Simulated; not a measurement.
# Lu2O8Cr2, PBE: a self-consistent calculation at fixed positions

Program: an electronic-structure code (development build), plane waves with its own PAW datasets. The cell matches entry 7222222 of the Crystallography Open Database, at 1.034 times its volume per atom.

## Input

Lengths are in Å, energies in eV and positions fractional. Keys for the starting density, mixing and convergence are left out.

```yaml
crystal:
  lattice:
    - [-3.548372, 3.548372, 3.129459]
    - [3.548372, -3.548372, 3.129459]
    - [3.548372, 3.548372, -3.129459]
  atoms:
    - { symbol: Lu, position: [0.0, 0.0, 0.0] }
    - { symbol: Lu, position: [0.75, 0.25, 0.5] }
    - { symbol: O, position: [0.511, 0.331, 0.18] }
    - { symbol: O, position: [0.081, 0.401, 0.32] }
    - { symbol: O, position: [0.151, 0.331, 0.82] }
    - { symbol: O, position: [0.081, 0.761, 0.68] }
    - { symbol: O, position: [0.239, 0.919, 0.32] }
    - { symbol: O, position: [0.669, 0.489, 0.82] }
    - { symbol: O, position: [0.599, 0.919, 0.68] }
    - { symbol: O, position: [0.669, 0.849, 0.18] }
    - { symbol: Cr, position: [0.5, 0.5, 0.0] }
    - { symbol: Cr, position: [0.25, 0.75, 0.5] }
kpoints:
  mp_grid: { grid: [4, 4, 4], shift: [0.0, 0.0, 0.0] }
magnetization:
  spin_polarized: false
scf:
  occupations: { method: fermi_dirac }
  lower_state_search: "off"
hamiltonian:
  pseudopotentials: { kind: paw }
  xc: pbe
basis:
  ecutwfc: 420
```

## Result

- Free energy: -40770.4779 eV per cell, -3397.5398 eV per atom (its zero depends on the PAW datasets)
- Energy extrapolated to zero smearing: -40770.3273 eV per cell
- Valence electrons: 126
- k-points at the start of the run: 13
- Spin: not polarised

Electrons near each atom are the smooth valence density's integral over a sphere (radii in Å: Lu 1.40, O 0.95, Cr 1.40). The spheres may overlap, only waves up to 11 Å⁻¹ are summed, and the values aren't ionic charges.

| Atom | Electrons |
|---|---|
| Lu 1 | 22.82 |
| Lu 2 | 22.82 |
| O 3 | 5.76 |
| O 4 | 5.76 |
| O 5 | 5.76 |
| O 6 | 5.76 |
| O 7 | 5.76 |
| O 8 | 5.76 |
| O 9 | 5.76 |
| O 10 | 5.76 |
| Cr 11 | 16.73 |
| Cr 12 | 16.73 |

Long-wave Fourier components of the smooth valence density, as its integral over the cell times exp(-iG·r), in electrons:

| h k l | d, Å | Re | Im |
|---|---|---|---|
| 1 0 0 | 4.694 | 7.26 | 7.26 |
| 0 1 0 | 4.694 | 7.26 | -7.26 |
| 0 1 -1 | 4.694 | 7.26 | 7.26 |
| 1 0 -1 | 4.694 | 7.26 | -7.26 |
| 1 -1 1 | 3.548 | 64.6 | 0.00 |
| 1 -1 -1 | 3.548 | 64.6 | 0.00 |
| 0 1 1 | 2.831 | 0.63 | 0.63 |
| 0 1 -2 | 2.831 | 0.63 | -0.63 |
| 1 0 1 | 2.831 | 0.63 | -0.63 |
| 1 0 -2 | 2.831 | 0.63 | 0.63 |
| 1 -2 0 | 2.831 | 0.63 | -0.63 |
| 1 -2 1 | 2.831 | 0.63 | 0.63 |
| 2 -1 0 | 2.831 | 0.63 | -0.63 |
| 2 -1 -1 | 2.831 | 0.63 | 0.63 |

This state isn't known to be the ground state.
